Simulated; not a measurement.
# NaS, a composed functional: a self-consistent calculation at fixed positions

Program: an electronic-structure code (development build), plane waves with its own PAW datasets. The system is an isolated atom, molecule or cluster in a periodic box.

## Input

Lengths are in Å, energies in eV and positions fractional. Keys for the starting density, mixing and convergence are left out.

```yaml
crystal:
  lattice:
    - [13.409661, 0.0, 0.0]
    - [0.0, 12.01777, 0.0]
    - [0.0, 0.0, 11.434519]
  atoms:
    - { symbol: Na, position: [0.193303, 0.750546, 0.403558] }
    - { symbol: S, position: [0.052185, 0.840019, 0.536516] }
kpoints:
  mp_grid: { grid: [1, 1, 1], shift: [0.0, 0.0, 0.0] }
magnetization:
  spin_polarized: false
scf:
  occupations: { method: fermi_dirac, width: 0.0119 }
  lower_state_search: "off"
hamiltonian:
  pseudopotentials: { kind: paw }
  xc: { exchange: rpw86, correlation: pbe }
basis:
  ecutwfc: 420
```

## Result

- Free energy: -2410.0490 eV per cell, -1205.0245 eV per atom (its zero depends on the PAW datasets)
- Energy extrapolated to zero smearing: -2410.0356 eV per cell
- Valence electrons: 15
- k-points at the start of the run: 1
- Spin: not polarised

Electrons near each atom are the smooth valence density's integral over a sphere (radii in Å: Na 1.40, S 1.32). The spheres may overlap, only waves up to 11 Å⁻¹ are summed, and the values aren't ionic charges.

| Atom | Electrons |
|---|---|
| Na 1 | 8.17 |
| S 2 | 4.95 |

Long-wave Fourier components of the smooth valence density, as its integral over the cell times exp(-iG·r), in electrons:

| h k l | d, Å | Re | Im |
|---|---|---|---|
| 1 0 0 | 13.410 | 8.89 | -9.77 |
| 0 1 0 | 12.018 | 3.39 | 13.5 |
| 0 0 1 | 11.434 | -12.8 | -3.25 |
| 1 1 0 | 8.950 | 12.2 | 6.52 |
| 1 -1 0 | 8.950 | -6.22 | -8.70 |
| 1 0 1 | 8.701 | -11.6 | 7.74 |
| 1 0 -1 | 8.701 | -3.95 | 8.51 |
| 0 1 1 | 8.284 | 0.39 | -10.8 |
| 0 1 -1 | 8.284 | -6.53 | -12.1 |
| 1 1 1 | 7.048 | -9.57 | -8.91 |
| 1 1 -1 | 7.048 | -11.2 | -2.39 |
| 1 -1 1 | 7.048 | 4.48 | 12.1 |
| 1 -1 -1 | 7.048 | 5.35 | 3.16 |
| 2 0 0 | 6.705 | -1.69 | -8.61 |

This state isn't known to be the ground state.
